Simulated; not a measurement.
# Ba3In2Br2O5, r2SCAN: a self-consistent calculation at fixed positions

Program: an electronic-structure code (development build), plane waves with its own PAW datasets. The cell is a known structure type with other elements put in, at an estimated volume, with no exact symmetry. It was generated, and needn't be a real material.

## Input

Lengths are in Å, energies in eV and positions fractional. Keys for the starting density, mixing and convergence are left out.

```yaml
crystal:
  lattice:
    - [-0.09922822, 4.02039107, -0.03336088]
    - [4.26382101, -0.09922822, 0.00743227]
    - [2.05971493, 2.06194865, -12.78883366]
  atoms:
    - { symbol: Ba, position: [0.469928, 0.496595, 0.003088] }
    - { symbol: Ba, position: [0.344346, 0.330406, 0.309882] }
    - { symbol: Ba, position: [0.647502, 0.635455, 0.697262] }
    - { symbol: In, position: [0.078163, 0.084779, 0.838747] }
    - { symbol: In, position: [0.934188, 0.935104, 0.151852] }
    - { symbol: Br, position: [0.227804, 0.207611, 0.583759] }
    - { symbol: Br, position: [0.786834, 0.786176, 0.413713] }
    - { symbol: O, position: [0.615192, 0.077003, 0.822105] }
    - { symbol: O, position: [0.134616, 0.579994, 0.819491] }
    - { symbol: O, position: [0.407058, 0.925192, 0.171737] }
    - { symbol: O, position: [0.900644, 0.420396, 0.178524] }
    - { symbol: O, position: [0.989919, 0.986942, 0.999424] }
kpoints:
  mp_grid: { grid: [5, 4, 2], shift: [0.5, 0.5, 0.5] }
magnetization:
  spin_polarized: false
scf:
  occupations: { method: fermi_dirac, width: 0.0136 }
  lower_state_search: "off"
hamiltonian:
  pseudopotentials: { kind: paw }
  xc: r2scan
basis:
  ecutwfc: 500
```

## Result

- Free energy: -37560.1623 eV per cell, -3130.0135 eV per atom (its zero depends on the PAW datasets)
- Energy extrapolated to zero smearing: -37560.1623 eV per cell
- Valence electrons: 100
- k-points at the start of the run: 20
- Spin: not polarised

Electrons near each atom are the smooth valence density's integral over a sphere (radii in Å: Ba 1.40, In 1.40, Br 1.40, O 0.95). The spheres may overlap, only waves up to 11 Å⁻¹ are summed, and the values aren't ionic charges.

| Atom | Electrons |
|---|---|
| Ba 1 | 7.36 |
| Ba 2 | 7.44 |
| Ba 3 | 7.49 |
| In 4 | 11.97 |
| In 5 | 12.03 |
| Br 6 | 6.18 |
| Br 7 | 6.19 |
| O 8 | 5.80 |
| O 9 | 5.75 |
| O 10 | 5.78 |
| O 11 | 5.72 |
| O 12 | 5.79 |

Long-wave Fourier components of the smooth valence density, as its integral over the cell times exp(-iG·r), in electrons:

| h k l | d, Å | Re | Im |
|---|---|---|---|
| 0 0 1 | 12.774 | 21.6 | 0.43 |
| 0 0 2 | 6.387 | -15.2 | -0.55 |
| 0 0 3 | 4.258 | -18.6 | -3.37 |
| 0 1 0 | 4.204 | 12.6 | -1.40 |
| 0 1 1 | 4.200 | 12.6 | -0.50 |
| 1 0 1 | 3.978 | 13.1 | -1.36 |
| 1 0 0 | 3.958 | 11.6 | -1.76 |
| 0 1 -1 | 3.814 | 6.59 | 1.19 |
| 0 1 2 | 3.805 | 5.47 | 0.91 |
| 1 0 2 | 3.656 | 4.73 | -0.36 |
| 1 0 -1 | 3.611 | 5.63 | 0.08 |
| 0 1 -2 | 3.277 | -5.07 | 1.79 |
| 0 1 3 | 3.267 | -5.80 | 0.23 |
| 0 0 4 | 3.194 | -9.65 | -2.01 |

This state isn't known to be the ground state.
